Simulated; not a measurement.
# Rh9Ge3, PBE: a self-consistent calculation at fixed positions

Program: an electronic-structure code (development build), plane waves with its own PAW datasets. The cell is a slab in vacuum. It was generated, and needn't be a real material.

## Input

Lengths are in Å, energies in eV and positions fractional. Keys for the starting density, mixing and convergence are left out.

```yaml
crystal:
  lattice:
    - [3.906973, 0.0, 0.0]
    - [0.06454, 3.884905, 0.0]
    - [0.0, 0.0, 21.889535]
  atoms:
    - { symbol: Rh, position: [0.041147, 0.486719, 0.042773] }
    - { symbol: Rh, position: [0.016928, 0.473565, 0.220859] }
    - { symbol: Rh, position: [0.971924, 0.486812, 0.394562] }
    - { symbol: Rh, position: [0.498589, 0.013688, 0.044185] }
    - { symbol: Rh, position: [0.529002, 0.958942, 0.230662] }
    - { symbol: Rh, position: [0.510887, 0.0091, 0.394884] }
    - { symbol: Rh, position: [0.495091, 0.514917, 0.124029] }
    - { symbol: Rh, position: [0.486735, 0.485319, 0.308702] }
    - { symbol: Rh, position: [0.520123, 0.502149, 0.487975] }
    - { symbol: Ge, position: [0.97797, 0.000841, 0.131828] }
    - { symbol: Ge, position: [0.978273, 0.994467, 0.309962] }
    - { symbol: Ge, position: [0.971898, 0.953019, 0.489225] }
kpoints:
  mp_grid: { grid: [5, 5, 1], shift: [0.5, 0.0, 0.0] }
magnetization:
  spin_polarized: false
scf:
  occupations: { method: fermi_dirac }
  lower_state_search: "off"
hamiltonian:
  pseudopotentials: { kind: paw }
  xc: pbe
basis:
  ecutwfc: 420
```

## Result

- Free energy: -70509.3029 eV per cell, -5875.7752 eV per atom (its zero depends on the PAW datasets)
- Energy extrapolated to zero smearing: -70509.0633 eV per cell
- Valence electrons: 195
- k-points at the start of the run: 13
- Spin: not polarised

Electrons near each atom are the smooth valence density's integral over a sphere (radii in Å: Rh 1.40, Ge 1.40). The spheres may overlap, only waves up to 11 Å⁻¹ are summed, and the values aren't ionic charges.

| Atom | Electrons |
|---|---|
| Rh 1 | 16.14 |
| Rh 2 | 16.26 |
| Rh 3 | 16.32 |
| Rh 4 | 16.17 |
| Rh 5 | 16.35 |
| Rh 6 | 16.30 |
| Rh 7 | 16.29 |
| Rh 8 | 16.42 |
| Rh 9 | 16.10 |
| Ge 10 | 12.96 |
| Ge 11 | 13.18 |
| Ge 12 | 12.80 |

Long-wave Fourier components of the smooth valence density, as its integral over the cell times exp(-iG·r), in electrons:

| h k l | d, Å | Re | Im |
|---|---|---|---|
| 0 0 1 | 21.890 | -9.48 | -116 |
| 0 0 2 | 10.945 | 11.4 | -0.32 |
| 0 0 3 | 7.296 | -3.18 | -36.2 |
| 0 0 4 | 5.472 | 12.7 | -12.8 |
| 0 0 5 | 4.378 | -12.8 | -24.2 |
| 1 0 0 | 3.906 | -6.20 | 5.83 |
| 0 1 0 | 3.885 | -6.07 | 0.91 |
| 1 0 1 | 3.846 | 4.78 | -5.37 |
| 1 0 -1 | 3.846 | -2.16 | -11.9 |
| 0 1 1 | 3.825 | 0.10 | -0.11 |
| 0 1 -1 | 3.825 | 0.60 | -5.72 |
| 1 0 2 | 3.679 | -5.62 | -0.97 |
| 1 0 -2 | 3.679 | 2.87 | 0.89 |
| 0 1 2 | 3.661 | -0.33 | 2.01 |

This state isn't known to be the ground state.
